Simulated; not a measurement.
# Cl2GaLi, PBE: a self-consistent calculation at fixed positions

Program: an electronic-structure code (development build), plane waves with its own PAW datasets. The cell is a known structure type with other elements put in, at an estimated volume. It was generated, and needn't be a real material.

## Input

Lengths are in Å, energies in eV and positions fractional. Keys for the starting density, mixing and convergence are left out.

```yaml
crystal:
  lattice:
    - [3.649901, 0.0, 0.0]
    - [-1.82495, 3.160907, 0.0]
    - [-1.82495, 1.053636, 6.045348]
  atoms:
    - { symbol: Cl, position: [0.2417, 0.7583, 0.7251] }
    - { symbol: Cl, position: [0.7583, 0.2417, 0.2749] }
    - { symbol: Ga, position: [0.5, 0.5, 0.5] }
    - { symbol: Li, position: [0.0, 0.0, 0.0] }
kpoints:
  mp_grid: { grid: [6, 6, 3], shift: [0.5, 0.5, 0.0] }
magnetization:
  spin_polarized: false
scf:
  occupations: { method: cold, width: 0.0799 }
  lower_state_search: "off"
hamiltonian:
  pseudopotentials: { kind: paw }
  xc: pbe
basis:
  ecutwfc: 420
```

## Result

- Free energy: -6149.4986 eV per cell, -1537.3746 eV per atom (its zero depends on the PAW datasets)
- Energy extrapolated to zero smearing: -6149.4986 eV per cell
- Valence electrons: 30
- k-points at the start of the run: 33
- Spin: not polarised

Electrons near each atom are the smooth valence density's integral over a sphere (radii in Å: Cl 1.28, Ga 1.40, Li 1.40). The spheres may overlap, only waves up to 11 Å⁻¹ are summed, and the values aren't ionic charges.

| Atom | Electrons |
|---|---|
| Cl 1 | 6.34 |
| Cl 2 | 6.34 |
| Ga 3 | 12.09 |
| Li 4 | 2.48 |

Long-wave Fourier components of the smooth valence density, as its integral over the cell times exp(-iG·r), in electrons:

| h k l | d, Å | Re | Im |
|---|---|---|---|
| 0 0 1 | 6.045 | -11.0 | 0.00 |
| 0 1 0 | 3.114 | -7.07 | 0.00 |
| 1 0 0 | 3.114 | -7.07 | 0.00 |
| 1 -1 -1 | 3.114 | -7.07 | 0.00 |
| 0 0 2 | 3.023 | 4.14 | 0.00 |
| 0 1 1 | 2.985 | 3.94 | 0.00 |
| 1 0 -1 | 2.985 | 3.94 | 0.00 |
| 1 -1 0 | 2.985 | 3.94 | 0.00 |
| 0 1 -1 | 2.593 | 15.5 | 0.00 |
| 1 -1 -2 | 2.593 | 15.5 | 0.00 |
| 1 0 1 | 2.593 | 15.5 | 0.00 |
| 0 1 2 | 2.383 | -5.16 | 0.00 |
| 1 0 -2 | 2.383 | -5.16 | 0.00 |
| 1 -1 1 | 2.383 | -5.16 | 0.00 |

This state isn't known to be the ground state.
